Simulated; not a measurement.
# O3SrHf, CAM-B3LYP: a self-consistent calculation at fixed positions

Program: an electronic-structure code (development build), plane waves with its own PAW datasets. The cell is strained, with displaced atoms. It was generated, and needn't be a real material.

## Input

Lengths are in Å, energies in eV and positions fractional. Keys for the starting density, mixing and convergence are left out.

```yaml
crystal:
  lattice:
    - [4.092138, -0.00636, 0.006504]
    - [-0.00636, 4.100013, -0.00758]
    - [0.006504, -0.00758, 4.110167]
  atoms:
    - { symbol: O, position: [0.499045, 0.005568, 0.997149] }
    - { symbol: O, position: [0.990992, 0.510588, 0.00959] }
    - { symbol: O, position: [0.993424, 0.002486, 0.494524] }
    - { symbol: Sr, position: [0.498463, 0.487588, 0.505861] }
    - { symbol: Hf, position: [0.010672, 0.995768, 0.99794] }
kpoints:
  mp_grid: { grid: [3, 3, 3], shift: [0, 0, 0] }
magnetization:
  spin_polarized: false
scf:
  occupations: { method: fermi_dirac }
hamiltonian:
  pseudopotentials: { kind: paw }
  xc: cam_b3lyp
basis:
  ecutwfc: 420
```

## Result

The hybrid ran on the mesh above. Its free energy and density were then corrected to a 5×5×5 mesh, by adding the change that a BLYP run showed between the two meshes.

- Free energy: -21024.7235 eV per cell, -4204.9447 eV per atom (its zero depends on the PAW datasets)
- Valence electrons: 54
- k-points at the start of the run: 14
- Spin: not polarised

Electrons near each atom are the smooth valence density's integral over a sphere (radii in Å: O 0.95, Sr 1.40, Hf 1.40). The spheres may overlap, only waves up to 11 Å⁻¹ are summed, and the values aren't ionic charges.

| Atom | Electrons |
|---|---|
| O 1 | 5.83 |
| O 2 | 5.82 |
| O 3 | 5.82 |
| Sr 4 | 7.94 |
| Hf 5 | 24.59 |

Long-wave Fourier components of the smooth valence density, as its integral over the cell times exp(-iG·r), in electrons:

| h k l | d, Å | Re | Im |
|---|---|---|---|
| 0 0 1 | 4.110 | 19.4 | 0.08 |
| 0 1 0 | 4.100 | 19.5 | 0.14 |
| 1 0 0 | 4.092 | 19.4 | -0.93 |
| 0 1 -1 | 2.908 | 16.9 | 0.76 |
| 1 0 1 | 2.905 | 16.9 | -1.52 |
| 1 -1 0 | 2.901 | 16.8 | -2.39 |
| 0 1 1 | 2.897 | 16.9 | 1.27 |
| 1 0 -1 | 2.895 | 16.7 | -0.60 |
| 1 1 0 | 2.892 | 16.8 | -0.01 |
| 1 -1 1 | 2.375 | -0.17 | -1.64 |
| 1 1 -1 | 2.365 | -0.13 | -1.16 |
| 1 1 1 | 2.365 | -0.13 | -0.49 |
| 1 -1 -1 | 2.365 | -0.16 | -2.31 |
| 0 0 2 | 2.055 | 24.6 | 0.10 |

This state isn't known to be the ground state.
